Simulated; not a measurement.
# KAg2PS4Li2As2Se4, a composed functional: a self-consistent calculation at fixed positions

Program: an electronic-structure code (development build), plane waves with its own PAW datasets. The cell is a stack of two films. It was generated, and needn't be a real material.

## Input

Lengths are in Å, energies in eV and positions fractional. Keys for the starting density, mixing and convergence are left out.

```yaml
crystal:
  lattice:
    - [11.161464, -0.004512, 0.037788]
    - [0.438889, 5.640451, 0.058386]
    - [0.020976, 0.061551, 6.177236]
  atoms:
    - { symbol: K, position: [0.689207, 0.055107, 0.062402] }
    - { symbol: Ag, position: [0.588692, 0.613304, 0.371762] }
    - { symbol: Ag, position: [0.310177, 0.295821, 0.182378] }
    - { symbol: P, position: [0.959409, 0.440662, 0.296172] }
    - { symbol: S, position: [0.422935, 0.87706, 0.089195] }
    - { symbol: S, position: [0.791709, 0.563651, 0.141106] }
    - { symbol: S, position: [0.102156, 0.493882, 0.102644] }
    - { symbol: S, position: [0.980678, 0.098854, 0.332116] }
    - { symbol: Li, position: [0.988039, 0.11428, 0.777856] }
    - { symbol: Li, position: [0.792117, 0.544719, 0.689838] }
    - { symbol: As, position: [0.291151, 0.9717, 0.667361] }
    - { symbol: As, position: [0.505338, 0.585674, 0.787359] }
    - { symbol: Se, position: [0.48756, 0.097666, 0.829332] }
    - { symbol: Se, position: [0.312306, 0.616057, 0.654711] }
    - { symbol: Se, position: [0.802576, 0.069886, 0.604616] }
    - { symbol: Se, position: [0.987342, 0.566646, 0.814892] }
kpoints:
  mp_grid: { grid: [2, 3, 3], shift: [0.0, 0.5, 0.0] }
magnetization:
  spin_polarized: false
scf:
  occupations: { method: gaussian, width: 0.0116 }
  lower_state_search: "off"
hamiltonian:
  pseudopotentials: { kind: paw }
  xc: { exchange: { slater: 0.14, b88: 0.86 }, correlation: lda }
basis:
  ecutwfc: 420
```

## Result

- Free energy: -53428.9173 eV per cell, -3339.3073 eV per atom (its zero depends on the PAW datasets)
- Energy extrapolated to zero smearing: -53428.9169 eV per cell
- Valence electrons: 176
- k-points at the start of the run: 10
- Spin: not polarised

Electrons near each atom are the smooth valence density's integral over a sphere (radii in Å: K 1.40, Ag 1.40, P 1.39, S 1.32, Li 1.40, As 1.40, Se 1.40). The spheres may overlap, only waves up to 11 Å⁻¹ are summed, and the values aren't ionic charges.

| Atom | Electrons |
|---|---|
| K 1 | 7.94 |
| Ag 2 | 17.94 |
| Ag 3 | 17.89 |
| P 4 | 5.32 |
| S 5 | 5.39 |
| S 6 | 5.40 |
| S 7 | 5.60 |
| S 8 | 5.50 |
| Li 9 | 2.65 |
| Li 10 | 2.63 |
| As 11 | 14.37 |
| As 12 | 14.02 |
| Se 13 | 15.17 |
| Se 14 | 15.50 |
| Se 15 | 14.96 |
| Se 16 | 15.15 |

Long-wave Fourier components of the smooth valence density, as its integral over the cell times exp(-iG·r), in electrons:

| h k l | d, Å | Re | Im |
|---|---|---|---|
| 1 0 0 | 11.128 | -29.8 | -8.29 |
| 0 0 1 | 6.176 | -1.24 | 27.9 |
| 0 1 0 | 5.640 | -13.7 | 2.51 |
| 2 0 0 | 5.564 | 6.16 | 26.3 |
| 1 0 1 | 5.412 | 6.28 | -10.8 |
| 1 0 -1 | 5.388 | -8.68 | -0.77 |
| 1 1 0 | 5.195 | -7.49 | -3.58 |
| 1 -1 0 | 4.881 | -0.87 | 14.3 |
| 0 1 1 | 4.207 | -19.0 | -1.41 |
| 2 0 1 | 4.145 | -2.82 | 11.0 |
| 0 1 -1 | 4.124 | 13.4 | -22.8 |
| 2 0 -1 | 4.123 | 38.1 | -17.3 |
| 2 1 0 | 4.123 | -10.5 | 24.9 |
| 1 1 1 | 4.017 | -40.0 | 31.5 |

This state isn't known to be the ground state.
